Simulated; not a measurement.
# Ag2Sb2Ba2, PBE: a self-consistent calculation at fixed positions

Program: an electronic-structure code (development build), plane waves with its own PAW datasets. The cell is disordered. It was generated, and needn't be a real material.

## Input

Lengths are in Å, energies in eV and positions fractional. Keys for the starting density, mixing and convergence are left out.

```yaml
crystal:
  lattice:
    - [6.110488, 0.006634, 0.079819]
    - [0.268668, 5.396782, -0.06624]
    - [0.170491, -0.988671, 6.258825]
  atoms:
    - { symbol: Ag, position: [0.36188, 0.585589, 0.972283] }
    - { symbol: Ag, position: [0.14843, 0.097668, 0.043996] }
    - { symbol: Sb, position: [0.738279, 0.894587, 0.282172] }
    - { symbol: Sb, position: [0.130302, 0.984497, 0.50942] }
    - { symbol: Ba, position: [0.447561, 0.452321, 0.445738] }
    - { symbol: Ba, position: [0.662343, 0.030122, 0.808853] }
kpoints:
  mp_grid: { grid: [3, 4, 3], shift: [0.0, 0.0, 0.0] }
magnetization:
  spin_polarized: false
scf:
  occupations: { method: gaussian, width: 0.0103 }
  lower_state_search: "off"
hamiltonian:
  pseudopotentials: { kind: paw }
  xc: pbe
basis:
  ecutwfc: 420
```

## Result

- Free energy: -40050.1620 eV per cell, -6675.0270 eV per atom (its zero depends on the PAW datasets)
- Energy extrapolated to zero smearing: -40050.1620 eV per cell
- Valence electrons: 88
- k-points at the start of the run: 19
- Spin: not polarised

Electrons near each atom are the smooth valence density's integral over a sphere (radii in Å: Ag 1.40, Sb 1.40, Ba 1.40). The spheres may overlap, only waves up to 11 Å⁻¹ are summed, and the values aren't ionic charges.

| Atom | Electrons |
|---|---|
| Ag 1 | 17.99 |
| Ag 2 | 17.93 |
| Sb 3 | 13.16 |
| Sb 4 | 13.11 |
| Ba 5 | 7.42 |
| Ba 6 | 7.42 |

Long-wave Fourier components of the smooth valence density, as the integral over the cell of the density times exp(-iG·r), in electrons:

| h k l | d, Å | Re | Im |
|---|---|---|---|
| 0 0 1 | 6.243 | 13.4 | -9.34 |
| 1 0 0 | 6.096 | -3.77 | -19.4 |
| 0 1 0 | 5.319 | 21.7 | 4.54 |
| 1 0 1 | 4.472 | 0.69 | -18.0 |
| 0 1 -1 | 4.436 | -10.5 | 4.77 |
| 1 0 -1 | 4.259 | -9.93 | -10.2 |
| 1 1 0 | 4.129 | 17.9 | -1.10 |
| 1 -1 0 | 3.897 | 30.5 | 14.3 |
| 0 1 1 | 3.748 | -3.94 | -8.94 |
| 1 1 -1 | 3.610 | 3.24 | -11.6 |
| 1 -1 1 | 3.563 | 4.66 | 4.09 |
| 1 1 1 | 3.298 | 3.57 | 1.89 |
| 0 0 2 | 3.121 | 24.3 | 5.01 |
| 1 -1 -1 | 3.097 | 1.22 | 26.1 |

This state isn't known to be the ground state.
